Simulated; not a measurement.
# S8Cs2Bi4Ni2, PBE: a self-consistent calculation at fixed positions

Program: an electronic-structure code (development build), plane waves with its own PAW datasets. The cell is a known structure type with other elements put in, then strained and with its atoms displaced. It was generated, and needn't be a real material.

## Input

Lengths are in Å, energies in eV and positions fractional. Keys for the starting density, mixing and convergence are left out.

```yaml
crystal:
  lattice:
    - [4.029872, -0.01503, 0.012946]
    - [2.041158, -7.108952, -0.009019]
    - [-0.046306, -0.031761, -14.468549]
  atoms:
    - { symbol: S, position: [0.252934, 0.504415, 0.642516] }
    - { symbol: S, position: [0.749055, 0.494076, 0.131243] }
    - { symbol: Cs, position: [0.116075, 0.794009, 0.016798] }
    - { symbol: Cs, position: [0.896547, 0.219028, 0.500713] }
    - { symbol: S, position: [0.021668, 0.976171, 0.764702] }
    - { symbol: S, position: [0.002193, 0.00999, 0.262427] }
    - { symbol: S, position: [0.214379, 0.476191, 0.362361] }
    - { symbol: S, position: [0.747296, 0.494664, 0.860566] }
    - { symbol: Bi, position: [0.350423, 0.26023, 0.810037] }
    - { symbol: Bi, position: [0.652069, 0.747757, 0.310537] }
    - { symbol: Bi, position: [0.668459, 0.707208, 0.70965] }
    - { symbol: Bi, position: [0.344095, 0.285392, 0.209379] }
    - { symbol: S, position: [0.400979, 0.182179, 0.98469] }
    - { symbol: S, position: [0.627908, 0.806314, 0.48291] }
    - { symbol: Ni, position: [0.129063, 0.697118, 0.524775] }
    - { symbol: Ni, position: [0.829694, 0.269043, 0.014647] }
kpoints:
  mp_grid: { grid: [5, 3, 2], shift: [0.5, 0.0, 0.0] }
magnetization:
  spin_polarized: false
scf:
  occupations: { method: cold, width: 0.0562 }
  lower_state_search: "off"
hamiltonian:
  pseudopotentials: { kind: paw }
  xc: pbe
basis:
  ecutwfc: 420
```

## Result

- Free energy: -79830.5121 eV per cell, -4989.4070 eV per atom (its zero depends on the PAW datasets)
- Energy extrapolated to zero smearing: -79830.5095 eV per cell
- Valence electrons: 162
- k-points at the start of the run: 16
- Spin: not polarised

Electrons near each atom are the smooth valence density's integral over a sphere (radii in Å: S 1.32, Cs 1.40, Bi 1.40, Ni 1.38). The spheres may overlap, only waves up to 11 Å⁻¹ are summed, and the values aren't ionic charges.

| Atom | Electrons |
|---|---|
| S 1 | 5.45 |
| S 2 | 5.32 |
| Cs 3 | 6.71 |
| Cs 4 | 6.71 |
| S 5 | 5.23 |
| S 6 | 5.26 |
| S 7 | 5.30 |
| S 8 | 5.32 |
| Bi 9 | 12.70 |
| Bi 10 | 12.70 |
| Bi 11 | 12.70 |
| Bi 12 | 12.67 |
| S 13 | 5.59 |
| S 14 | 5.55 |
| Ni 15 | 17.86 |
| Ni 16 | 17.86 |

Long-wave Fourier components of the smooth valence density, as its integral over the cell times exp(-iG·r), in electrons:

| h k l | d, Å | Re | Im |
|---|---|---|---|
| 0 0 1 | 14.468 | 0.43 | 0.54 |
| 0 0 2 | 7.234 | 1.99 | -0.77 |
| 0 1 0 | 7.101 | -18.0 | -1.47 |
| 0 1 1 | 6.386 | -0.38 | -45.8 |
| 0 1 -1 | 6.364 | 8.37 | -41.2 |
| 0 1 2 | 5.079 | 1.89 | 4.49 |
| 0 1 -2 | 5.056 | -4.68 | -7.52 |
| 0 0 3 | 4.823 | 1.13 | -0.05 |
| 0 1 3 | 3.998 | 1.84 | 5.24 |
| 0 1 -3 | 3.982 | 3.94 | 6.56 |
| 1 1 0 | 3.884 | -2.64 | 4.65 |
| 1 0 0 | 3.869 | 5.48 | 2.57 |
| 1 1 -1 | 3.756 | 8.23 | -15.5 |
| 1 1 1 | 3.747 | 6.01 | -13.7 |

This state isn't known to be the ground state.
